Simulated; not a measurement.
# ScTl3B, PBE: a self-consistent calculation at fixed positions

Program: an electronic-structure code (development build), plane waves with its own PAW datasets. The cell is a crystal's, with a point defect. It was generated, and needn't be a real material.

## Input

Lengths are in Å, energies in eV and positions fractional. Keys for the starting density, mixing and convergence are left out.

```yaml
crystal:
  lattice:
    - [4.597067, 0.009427, -0.058658]
    - [0.009427, 4.534435, 0.107206]
    - [-0.058658, 0.107206, 4.668101]
  atoms:
    - { symbol: Sc, position: [0.030433, 0.444916, 0.495328] }
    - { symbol: Tl, position: [0.494566, 0.972131, 0.506698] }
    - { symbol: Tl, position: [0.512661, 0.526837, 0.001692] }
    - { symbol: Tl, position: [0.00049, 0.928352, 0.991016] }
    - { symbol: B, position: [0.475956, 0.504256, 0.484472] }
kpoints:
  mp_grid: { grid: [4, 4, 4], shift: [0.0, 0.0, 0.5] }
magnetization:
  spin_polarized: false
scf:
  occupations: { method: fermi_dirac }
  lower_state_search: "off"
hamiltonian:
  pseudopotentials: { kind: paw }
  xc: pbe
basis:
  ecutwfc: 420
```

## Result

- Free energy: -36621.0353 eV per cell, -7324.2071 eV per atom (its zero depends on the PAW datasets)
- Energy extrapolated to zero smearing: -36620.9999 eV per cell
- Valence electrons: 53
- k-points at the start of the run: 32
- Spin: not polarised

Electrons near each atom are the smooth valence density's integral over a sphere (radii in Å: Sc 1.40, Tl 1.40, B 1.15). The spheres may overlap, only waves up to 11 Å⁻¹ are summed, and the values aren't ionic charges.

| Atom | Electrons |
|---|---|
| Sc 1 | 9.75 |
| Tl 2 | 11.56 |
| Tl 3 | 11.54 |
| Tl 4 | 11.42 |
| B 5 | 3.06 |

Long-wave Fourier components of the smooth valence density, as its integral over the cell times exp(-iG·r), in electrons:

| h k l | d, Å | Re | Im |
|---|---|---|---|
| 0 0 1 | 4.663 | -0.95 | 0.39 |
| 1 0 0 | 4.596 | -3.56 | -1.54 |
| 0 1 0 | 4.531 | -1.42 | 4.68 |
| 0 1 1 | 3.328 | -0.30 | 6.71 |
| 1 0 -1 | 3.316 | 2.61 | 2.30 |
| 1 1 0 | 3.235 | 1.68 | -0.92 |
| 1 0 1 | 3.232 | 2.42 | 2.52 |
| 1 -1 0 | 3.219 | 2.63 | 2.18 |
| 0 1 -1 | 3.176 | 0.24 | 4.23 |
| 1 -1 -1 | 2.714 | 21.2 | -6.24 |
| 1 1 1 | 2.677 | 21.5 | 3.10 |
| 1 1 -1 | 2.639 | 21.3 | 2.94 |
| 1 -1 1 | 2.588 | 20.5 | -5.85 |
| 0 0 2 | 2.332 | 20.7 | 0.51 |

This state isn't known to be the ground state.
